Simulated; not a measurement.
# PdRb2Cl6, r2SCAN: a self-consistent calculation at fixed positions

Program: an electronic-structure code (development build), plane waves with its own PAW datasets. The cell is a slab in vacuum. It was generated, and needn't be a real material.

## Input

Lengths are in Å, energies in eV and positions fractional. Keys for the starting density, mixing and convergence are left out.

```yaml
crystal:
  lattice:
    - [7.234481, 0.0, 0.0]
    - [3.701006, -6.005744, 0.0]
    - [0.0, 0.0, 14.879279]
  atoms:
    - { symbol: Pd, position: [0.072845, 0.984599, 0.047793], spin: 1.0 }
    - { symbol: Rb, position: [0.411573, 0.348954, 0.159186] }
    - { symbol: Rb, position: [0.111267, 0.998694, 0.324701] }
    - { symbol: Cl, position: [0.643554, 0.454818, 0.352922] }
    - { symbol: Cl, position: [0.390131, 0.875259, 0.153043] }
    - { symbol: Cl, position: [0.873985, 0.87406, 0.122732] }
    - { symbol: Cl, position: [0.140579, 0.499005, 0.345803] }
    - { symbol: Cl, position: [0.947639, 0.312461, 0.137646] }
    - { symbol: Cl, position: [0.614341, 0.017545, 0.356329] }
kpoints:
  mp_grid: { grid: [3, 3, 1], shift: [0.5, 0.0, 0.0] }
magnetization:
  spin_polarized: true
scf:
  occupations: { method: fermi_dirac }
hamiltonian:
  pseudopotentials: { kind: paw }
  xc: r2scan
basis:
  ecutwfc: 500
```

## Result

- Free energy: -20049.8098 eV per cell, -2227.7566 eV per atom (its zero depends on the PAW datasets)
- Energy extrapolated to zero smearing: -20049.7578 eV per cell
- Valence electrons: 78
- k-points at the start of the run: 5
- Spin: collinear
- Total spin moment of the cell: about 0.0 μB

Electrons near each atom are the smooth valence density's integral over a sphere (radii in Å: Pd 1.40, Rb 1.40, Cl 1.28). The spheres may overlap, only waves up to 11 Å⁻¹ are summed, and the values aren't ionic charges. The spin moments are the program's own, from other spheres that don't overlap.

| Atom | Electrons | Spin moment, μB |
|---|---|---|
| Pd 1 | 17.02 | 0.89 |
| Rb 2 | 7.44 | 0.00 |
| Rb 3 | 7.45 | 0.00 |
| Cl 4 | 5.97 | -0.59 |
| Cl 5 | 6.13 | 0.23 |
| Cl 6 | 6.21 | 0.16 |
| Cl 7 | 6.00 | -0.54 |
| Cl 8 | 6.15 | 0.20 |
| Cl 9 | 5.97 | -0.61 |

Long-wave Fourier components of the smooth valence density, as its integral over the cell times exp(-iG·r), in electrons:

| h k l | d, Å | Re | Im |
|---|---|---|---|
| 0 0 1 | 14.879 | 18.4 | -52.2 |
| 0 0 2 | 7.440 | -2.59 | -10.7 |
| 1 1 0 | 6.235 | 16.7 | -3.48 |
| 1 0 0 | 6.159 | 14.5 | -8.81 |
| 0 1 0 | 6.006 | 18.9 | -3.54 |
| 1 1 1 | 5.751 | 12.3 | -12.1 |
| 1 1 -1 | 5.751 | 13.4 | 0.57 |
| 1 0 1 | 5.691 | 9.73 | -11.0 |
| 1 0 -1 | 5.691 | 19.5 | -2.89 |
| 0 1 1 | 5.569 | 12.6 | -5.48 |
| 0 1 -1 | 5.569 | 20.3 | 8.84 |
| 0 0 3 | 4.960 | 10.8 | -25.6 |
| 1 1 2 | 4.779 | 5.56 | -9.22 |
| 1 1 -2 | 4.779 | 13.0 | 2.74 |

This state isn't known to be the ground state.
